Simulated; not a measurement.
# Mn4O8H4, r2SCAN: a self-consistent calculation at fixed positions

Program: an electronic-structure code (development build), plane waves with its own PAW datasets. The cell is disordered. It was generated, and needn't be a real material.

## Input

Lengths are in Å, energies in eV and positions fractional. Keys for the starting density, mixing and convergence are left out.

```yaml
crystal:
  lattice:
    - [5.392024, 0.326033, -0.059773]
    - [0.469273, 4.959959, 0.549812]
    - [0.024238, -0.474827, 5.738108]
  atoms:
    - { symbol: Mn, position: [0.206505, 0.838017, 0.000471] }
    - { symbol: Mn, position: [0.542249, 0.163037, 0.795751] }
    - { symbol: Mn, position: [0.901092, 0.913129, 0.460345] }
    - { symbol: Mn, position: [0.637965, 0.453135, 0.36845] }
    - { symbol: O, position: [0.929728, 0.289428, 0.816581] }
    - { symbol: O, position: [0.087175, 0.290129, 0.349706] }
    - { symbol: O, position: [0.435733, 0.868814, 0.521967] }
    - { symbol: O, position: [0.006574, 0.600897, 0.74875] }
    - { symbol: O, position: [0.355219, 0.221553, 0.158708] }
    - { symbol: O, position: [0.332795, 0.582814, 0.661634] }
    - { symbol: O, position: [0.851233, 0.15216, 0.097998] }
    - { symbol: O, position: [0.552597, 0.902805, 0.225796] }
    - { symbol: H, position: [0.24535, 0.993969, 0.329062] }
    - { symbol: H, position: [0.044535, 0.449082, 0.106295] }
    - { symbol: H, position: [0.216841, 0.321825, 0.593546] }
    - { symbol: H, position: [0.257041, 0.511863, 0.245752] }
kpoints:
  mp_grid: { grid: [4, 4, 3], shift: [0.5, 0.5, 0.0] }
magnetization:
  spin_polarized: false
scf:
  occupations: { method: methfessel_paxton, width: 0.2602 }
  lower_state_search: "off"
hamiltonian:
  pseudopotentials: { kind: paw }
  xc: r2scan
basis:
  ecutwfc: 500
```

## Result

- Free energy: -20186.5028 eV per cell, -1261.6564 eV per atom (its zero depends on the PAW datasets)
- Energy extrapolated to zero smearing: -20186.4989 eV per cell
- Valence electrons: 112
- k-points at the start of the run: 24
- Spin: not polarised

Electrons near each atom are the smooth valence density's integral over a sphere (radii in Å: Mn 1.40, O 0.95, H 0.66). The spheres may overlap, only waves up to 11 Å⁻¹ are summed, and the values aren't ionic charges.

| Atom | Electrons |
|---|---|
| Mn 1 | 13.96 |
| Mn 2 | 13.95 |
| Mn 3 | 13.94 |
| Mn 4 | 13.89 |
| O 5 | 5.39 |
| O 6 | 5.51 |
| O 7 | 5.43 |
| O 8 | 5.43 |
| O 9 | 5.49 |
| O 10 | 5.45 |
| O 11 | 5.44 |
| O 12 | 5.44 |
| H 13 | 0.51 |
| H 14 | 0.42 |
| H 15 | 0.47 |
| H 16 | 0.54 |

Long-wave Fourier components of the smooth valence density, as the integral over the cell of the density times exp(-iG·r), in electrons:

| h k l | d, Å | Re | Im |
|---|---|---|---|
| 0 0 1 | 5.755 | -6.31 | -3.76 |
| 1 0 0 | 5.339 | -3.93 | 0.09 |
| 0 1 0 | 4.952 | 11.4 | -5.16 |
| 1 0 -1 | 3.946 | -3.54 | -14.9 |
| 1 1 0 | 3.942 | 13.4 | 6.25 |
| 1 0 1 | 3.882 | 6.27 | -14.2 |
| 0 1 1 | 3.811 | 8.10 | -7.23 |
| 0 1 -1 | 3.699 | 7.28 | -3.76 |
| 1 -1 0 | 3.383 | -10.9 | -7.47 |
| 1 1 1 | 3.271 | -12.1 | -4.30 |
| 1 1 -1 | 3.234 | 15.8 | 1.11 |
| 1 -1 -1 | 2.957 | -22.2 | 12.1 |
| 1 -1 1 | 2.877 | -17.7 | -24.9 |
| 0 0 2 | 2.877 | -1.40 | 12.5 |

This state isn't known to be the ground state. Spin polarisation was switched off, and a magnetic state may lie much lower.
